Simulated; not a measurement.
# P2, r2SCAN: a self-consistent calculation at fixed positions

Program: an electronic-structure code (development build), plane waves with its own PAW datasets. The system is an isolated atom, molecule or cluster in a periodic box.

## Input

Lengths are in Å, energies in eV and positions fractional. Keys for the starting density, mixing and convergence are left out.

```yaml
crystal:
  lattice:
    - [10.075221, 0.0, 0.0]
    - [0.0, 10.603795, 0.0]
    - [0.0, 0.0, 10.926449]
  atoms:
    - { symbol: P, position: [0.53788102, 0.547340028, 0.423152018], spin: 1.0 }
    - { symbol: P, position: [0.46211898, 0.452659972, 0.576847982], spin: 0.0 }
kpoints:
  mp_grid: { grid: [1, 1, 1], shift: [0.0, 0.0, 0.0] }
magnetization:
  spin_polarized: true
scf:
  occupations: { method: gaussian, width: 0.0227 }
hamiltonian:
  pseudopotentials: { kind: paw }
  xc: r2scan
basis:
  ecutwfc: 500
total_charge: 1
```

## Result

- Free energy: -1508.0904 eV per cell, -754.0452 eV per atom (its zero depends on the PAW datasets)
- Energy extrapolated to zero smearing: -1508.0904 eV per cell
- Valence electrons: 9
- k-points at the start of the run: 1
- Spin: collinear
- Total spin moment of the cell: about 1.0 μB

Electrons near each atom are the smooth valence density's integral over a sphere (radii in Å: P 1.39). The spheres may overlap, only waves up to 11 Å⁻¹ are summed, and the values aren't ionic charges. The spin moments are the program's own, from other spheres that don't overlap.

| Atom | Electrons | Spin moment, μB |
|---|---|---|
| P 1 | 3.98 | 0.17 |
| P 2 | 3.98 | 0.17 |

Long-wave Fourier components of the smooth valence density, as its integral over the cell times exp(-iG·r), in electrons:

| h k l | d, Å | Re | Im |
|---|---|---|---|
| 0 0 1 | 10.926 | -7.45 | 0.00 |
| 0 1 0 | 10.604 | -8.00 | 0.00 |
| 1 0 0 | 10.075 | -7.99 | 0.00 |
| 0 1 1 | 7.609 | 7.70 | 0.00 |
| 0 1 -1 | 7.609 | 5.57 | 0.00 |
| 1 0 1 | 7.407 | 7.41 | 0.00 |
| 1 0 -1 | 7.407 | 5.81 | 0.00 |
| 1 1 0 | 7.304 | 6.62 | 0.00 |
| 1 -1 0 | 7.304 | 7.59 | 0.00 |
| 1 1 1 | 6.072 | -7.16 | 0.00 |
| 1 1 -1 | 6.072 | -3.86 | 0.00 |
| 1 -1 1 | 6.072 | -6.03 | 0.00 |
| 1 -1 -1 | 6.072 | -6.52 | 0.00 |
| 0 0 2 | 5.463 | 3.95 | 0.00 |

This state isn't known to be the ground state.
